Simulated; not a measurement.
# O2La2S, CAM-B3LYP: a self-consistent calculation at fixed positions

Program: an electronic-structure code (development build), plane waves with its own PAW datasets. The cell is strained, with displaced atoms. It was generated, and needn't be a real material.

## Input

Lengths are in Å, energies in eV and positions fractional. Keys for the starting density, mixing and convergence are left out.

```yaml
crystal:
  lattice:
    - [3.940644, 0.012999, 0.030806]
    - [-1.959064, 3.453474, -0.01852]
    - [0.052793, -0.006169, 6.752408]
  atoms:
    - { symbol: O, position: [0.735439, 0.360792, 0.613356] }
    - { symbol: O, position: [0.323068, 0.670508, 0.390095] }
    - { symbol: La, position: [0.681387, 0.350319, 0.276494] }
    - { symbol: La, position: [0.344916, 0.664395, 0.715496] }
    - { symbol: S, position: [0.997536, 0.999429, 0.017338] }
kpoints:
  mp_grid: { grid: [3, 3, 2], shift: [0, 0, 0] }
magnetization:
  spin_polarized: false
scf:
  occupations: { method: fermi_dirac }
hamiltonian:
  pseudopotentials: { kind: paw }
  xc: cam_b3lyp
basis:
  ecutwfc: 420
```

## Result

The hybrid ran on the mesh above. Its free energy and density were then corrected to a 5×5×3 mesh, by adding the change that a BLYP run showed between the two meshes.

- Free energy: -14604.9683 eV per cell, -2920.9937 eV per atom (its zero depends on the PAW datasets)
- Valence electrons: 40
- k-points at the start of the run: 10
- Spin: not polarised

Electrons near each atom are the smooth valence density's integral over a sphere (radii in Å: O 0.95, La 1.40, S 1.32). The spheres may overlap, only waves up to 11 Å⁻¹ are summed, and the values aren't ionic charges.

| Atom | Electrons |
|---|---|
| O 1 | 5.80 |
| O 2 | 5.80 |
| La 3 | 8.27 |
| La 4 | 8.32 |
| S 5 | 5.54 |

Long-wave Fourier components of the smooth valence density, as the integral over the cell of the density times exp(-iG·r), in electrons:

| h k l | d, Å | Re | Im |
|---|---|---|---|
| 0 0 1 | 6.752 | -6.90 | -0.58 |
| 0 1 0 | 3.460 | -7.78 | 0.84 |
| 1 0 0 | 3.434 | -4.23 | 0.98 |
| 1 -1 0 | 3.414 | -7.58 | 0.77 |
| 0 0 2 | 3.376 | -4.10 | -1.19 |
| 0 1 -1 | 3.082 | 9.75 | -0.13 |
| 0 1 1 | 3.077 | 5.90 | -1.18 |
| 1 0 1 | 3.076 | 7.07 | 0.00 |
| 1 -1 1 | 3.065 | 5.50 | -1.11 |
| 1 0 -1 | 3.045 | 4.24 | -0.30 |
| 1 -1 -1 | 3.029 | 10.7 | -0.13 |
| 1 0 2 | 2.423 | 9.23 | -1.82 |
| 0 1 -2 | 2.419 | 8.26 | -0.15 |
| 1 -1 2 | 2.418 | -1.10 | 0.42 |

This state isn't known to be the ground state.
